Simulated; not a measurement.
# Li4Zn2Sn2Se8, PBE: a self-consistent calculation at fixed positions

Program: an electronic-structure code (development build), plane waves with its own PAW datasets. The cell is strained, with displaced atoms. It was generated, and needn't be a real material.

## Input

Lengths are in Å, energies in eV and positions fractional. Keys for the starting density, mixing and convergence are left out.

```yaml
crystal:
  lattice:
    - [6.522509, 0.001389, -0.027009]
    - [0.00146, 6.907595, -0.052353]
    - [-0.040714, -0.061984, 8.193326]
  atoms:
    - { symbol: Li, position: [0.386439, 0.147427, 0.404894] }
    - { symbol: Li, position: [0.846445, 0.835011, 0.868584] }
    - { symbol: Li, position: [0.402209, 0.710536, 0.067711] }
    - { symbol: Li, position: [0.881706, 0.342841, 0.599693] }
    - { symbol: Zn, position: [0.330672, 0.667569, 0.607038] }
    - { symbol: Zn, position: [0.88577, 0.334122, 0.125101] }
    - { symbol: Sn, position: [0.855903, 0.831519, 0.363905] }
    - { symbol: Sn, position: [0.368566, 0.14173, 0.874984] }
    - { symbol: Se, position: [0.452108, 0.792884, 0.371162] }
    - { symbol: Se, position: [0.022449, 0.166585, 0.887229] }
    - { symbol: Se, position: [0.482903, 0.326636, 0.598594] }
    - { symbol: Se, position: [0.040692, 0.65324, 0.077275] }
    - { symbol: Se, position: [0.466706, 0.79828, 0.851257] }
    - { symbol: Se, position: [0.972264, 0.157806, 0.356426] }
    - { symbol: Se, position: [0.952324, 0.677277, 0.615701] }
    - { symbol: Se, position: [0.497, 0.308167, 0.085353] }
kpoints:
  mp_grid: { grid: [3, 3, 3], shift: [0.0, 0.0, 0.5] }
magnetization:
  spin_polarized: false
scf:
  occupations: { method: fermi_dirac }
  lower_state_search: "off"
hamiltonian:
  pseudopotentials: { kind: paw }
  xc: pbe
basis:
  ecutwfc: 420
```

## Result

- Free energy: -63266.3872 eV per cell, -3954.1492 eV per atom (its zero depends on the PAW datasets)
- Energy extrapolated to zero smearing: -63266.3868 eV per cell
- Valence electrons: 192
- k-points at the start of the run: 14
- Spin: not polarised

Electrons near each atom are the smooth valence density's integral over a sphere (radii in Å: Li 1.40, Zn 1.40, Sn 1.40, Se 1.40). The spheres may overlap, only waves up to 11 Å⁻¹ are summed, and the values aren't ionic charges.

| Atom | Electrons |
|---|---|
| Li 1 | 3.09 |
| Li 2 | 2.90 |
| Li 3 | 3.58 |
| Li 4 | 2.84 |
| Zn 5 | 11.46 |
| Zn 6 | 11.37 |
| Sn 7 | 12.30 |
| Sn 8 | 12.70 |
| Se 9 | 15.12 |
| Se 10 | 15.32 |
| Se 11 | 15.11 |
| Se 12 | 14.99 |
| Se 13 | 15.32 |
| Se 14 | 15.21 |
| Se 15 | 15.19 |
| Se 16 | 15.28 |

Long-wave Fourier components of the smooth valence density, as the integral over the cell of the density times exp(-iG·r), in electrons:

| h k l | d, Å | Re | Im |
|---|---|---|---|
| 0 0 1 | 8.192 | 3.11 | 2.65 |
| 0 1 0 | 6.907 | 0.26 | 3.32 |
| 1 0 0 | 6.522 | 0.99 | -9.22 |
| 0 1 -1 | 5.321 | 4.45 | -21.5 |
| 0 1 1 | 5.242 | -2.69 | -24.3 |
| 1 0 -1 | 5.125 | -14.6 | 10.2 |
| 1 0 1 | 5.080 | 21.0 | -23.4 |
| 1 1 0 | 4.743 | 5.15 | -1.91 |
| 1 -1 0 | 4.741 | -3.24 | 0.07 |
| 1 1 -1 | 4.135 | -7.97 | -0.96 |
| 1 -1 1 | 4.110 | -1.99 | -3.45 |
| 1 -1 -1 | 4.097 | -19.0 | -10.7 |
| 0 0 2 | 4.096 | 17.2 | 4.79 |
| 1 1 1 | 4.075 | -9.24 | -16.4 |

This state isn't known to be the ground state.
